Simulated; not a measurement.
# V6Al2C4, r2SCAN +U: a self-consistent calculation at fixed positions

Program: an electronic-structure code (development build), plane waves with its own PAW datasets. The cell is a known structure type with other elements put in, then strained and with its atoms displaced. It was generated, and needn't be a real material.

## Input

Lengths are in Å, energies in eV and positions fractional. Keys for the starting density, mixing and convergence are left out.

```yaml
crystal:
  lattice:
    - [3.027159, -0.016946, -0.00366]
    - [-1.528255, 2.612545, 0.010464]
    - [-0.022664, 0.061743, 18.594248]
  atoms:
    - { symbol: V, position: [0.668781, 0.332039, 0.632841] }
    - { symbol: V, position: [0.335596, 0.68526, 0.13085] }
    - { symbol: V, position: [0.632908, 0.313746, 0.864649] }
    - { symbol: V, position: [0.340487, 0.683947, 0.361892] }
    - { symbol: V, position: [0.018591, 0.03026, 0.496923] }
    - { symbol: V, position: [0.03298, 0.005329, 0.009972] }
    - { symbol: Al, position: [0.991713, 0.027185, 0.755296] }
    - { symbol: Al, position: [0.009975, 0.999047, 0.248586] }
    - { symbol: C, position: [0.306387, 0.64862, 0.56945] }
    - { symbol: C, position: [0.656351, 0.324968, 0.064831] }
    - { symbol: C, position: [0.30293, 0.639091, 0.934489] }
    - { symbol: C, position: [0.659919, 0.301195, 0.436413] }
kpoints:
  mp_grid: { grid: [7, 7, 1], shift: [0.0, 0.0, 0.5] }
magnetization:
  spin_polarized: false
scf:
  occupations: { method: gaussian, width: 0.2638 }
  lower_state_search: "off"
hamiltonian:
  pseudopotentials: { kind: paw }
  xc: r2scan
  hubbard:
    projectors: all-electron-ortho-atomic
    sites: [{ species: V, l: d, u_eff: 3.97 }]
basis:
  ecutwfc: 500
```

## Result

- Free energy: -19567.2499 eV per cell, -1630.6042 eV per atom (its zero depends on the PAW datasets)
- Energy extrapolated to zero smearing: -19567.1751 eV per cell
- Valence electrons: 100
- k-points at the start of the run: 25
- Spin: not polarised

Electrons near each atom are the smooth valence density's integral over a sphere (radii in Å: V 1.40, Al 1.40, C 1.06). The spheres may overlap, only waves up to 11 Å⁻¹ are summed, and the values aren't ionic charges.

| Atom | Electrons |
|---|---|
| V 1 | 12.36 |
| V 2 | 12.40 |
| V 3 | 12.29 |
| V 4 | 12.20 |
| V 5 | 12.75 |
| V 6 | 12.89 |
| Al 7 | 2.17 |
| Al 8 | 2.16 |
| C 9 | 3.91 |
| C 10 | 4.11 |
| C 11 | 3.79 |
| C 12 | 3.94 |

Eigenvalues of the Hubbard occupation matrices (for one spin):

- V 1 3d: 0.22 0.22 0.26 0.58 0.59
- V 2 3d: 0.24 0.29 0.36 0.50 0.51
- V 3 3d: 0.20 0.22 0.25 0.60 0.60
- V 4 3d: 0.23 0.24 0.27 0.57 0.57
- V 5 3d: 0.27 0.27 0.32 0.49 0.49
- V 6 3d: 0.26 0.32 0.33 0.46 0.48

Long-wave Fourier components of the smooth valence density, as its integral over the cell times exp(-iG·r), in electrons:

| h k l | d, Å | Re | Im |
|---|---|---|---|
| 0 0 1 | 18.594 | 0.42 | -0.94 |
| 0 0 2 | 9.297 | 23.8 | -1.28 |
| 0 0 3 | 6.198 | 0.31 | -2.52 |
| 0 0 4 | 4.649 | -18.3 | -4.46 |
| 0 0 5 | 3.719 | -1.25 | -4.15 |
| 0 0 6 | 3.099 | 19.0 | -0.51 |
| 0 0 7 | 2.656 | -1.26 | -5.12 |
| 1 -1 0 | 2.630 | -4.75 | -1.57 |
| 1 -1 -1 | 2.606 | -15.5 | -2.60 |
| 1 0 0 | 2.604 | -4.88 | -3.43 |
| 0 1 0 | 2.604 | -1.37 | -2.00 |
| 1 -1 1 | 2.602 | 16.4 | -1.56 |
| 0 1 1 | 2.581 | 17.3 | -0.23 |
| 1 0 1 | 2.580 | -16.3 | -2.58 |

This state isn't known to be the ground state.
